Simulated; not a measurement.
# Ir2As4, a composed functional: a self-consistent calculation at fixed positions

Program: an electronic-structure code (development build), plane waves with its own PAW datasets. The cell is a known structure type with other elements put in, then strained and with its atoms displaced. It was generated, and needn't be a real material.

## Input

Lengths are in Å, energies in eV and positions fractional. Keys for the starting density, mixing and convergence are left out.

```yaml
crystal:
  lattice:
    - [5.707778, 0.113966, -0.121139]
    - [0.129828, 6.524124, 0.055402]
    - [-0.06625, 0.026597, 3.002825]
  atoms:
    - { symbol: Ir, position: [0.9978, 0.999121, 0.96503] }
    - { symbol: Ir, position: [0.535933, 0.457351, 0.552768] }
    - { symbol: As, position: [0.177202, 0.361161, 0.028098] }
    - { symbol: As, position: [0.80863, 0.644116, 0.986514] }
    - { symbol: As, position: [0.667955, 0.150149, 0.485093] }
    - { symbol: As, position: [0.348337, 0.854384, 0.544681] }
kpoints:
  mp_grid: { grid: [3, 3, 6], shift: [0.0, 0.5, 0.0] }
magnetization:
  spin_polarized: false
scf:
  occupations: { method: fermi_dirac }
  lower_state_search: "off"
hamiltonian:
  pseudopotentials: { kind: paw }
  xc: { exchange: { b88: 0.83, pbe: 0.17 }, correlation: pbe }
basis:
  ecutwfc: 420
```

## Result

- Free energy: -43396.1070 eV per cell, -7232.6845 eV per atom (its zero depends on the PAW datasets)
- Energy extrapolated to zero smearing: -43396.0561 eV per cell
- Valence electrons: 94
- k-points at the start of the run: 28
- Spin: not polarised

Electrons near each atom are the smooth valence density's integral over a sphere (radii in Å: Ir 1.40, As 1.40). The spheres may overlap, only waves up to 11 Å⁻¹ are summed, and the values aren't ionic charges.

| Atom | Electrons |
|---|---|
| Ir 1 | 15.96 |
| Ir 2 | 16.35 |
| As 3 | 13.97 |
| As 4 | 14.13 |
| As 5 | 14.56 |
| As 6 | 13.96 |

Long-wave Fourier components of the smooth valence density, as its integral over the cell times exp(-iG·r), in electrons:

| h k l | d, Å | Re | Im |
|---|---|---|---|
| 0 1 0 | 6.519 | -0.30 | -3.86 |
| 1 0 0 | 5.700 | -3.16 | 4.64 |
| 1 1 0 | 4.380 | 11.3 | -0.42 |
| 1 -1 0 | 4.208 | 11.1 | -4.43 |
| 0 2 0 | 3.260 | 9.69 | 5.96 |
| 0 0 1 | 3.000 | 0.50 | 6.38 |
| 1 2 0 | 2.880 | 34.8 | -4.02 |
| 2 0 0 | 2.850 | -3.26 | -4.23 |
| 1 -2 0 | 2.782 | -28.4 | 5.31 |
| 0 1 1 | 2.745 | -9.55 | 3.82 |
| 0 1 -1 | 2.707 | -1.91 | 2.23 |
| 1 0 -1 | 2.704 | 34.1 | 0.25 |
| 2 1 0 | 2.651 | -20.4 | 3.83 |
| 1 0 1 | 2.608 | 32.9 | -4.36 |

This state isn't known to be the ground state.
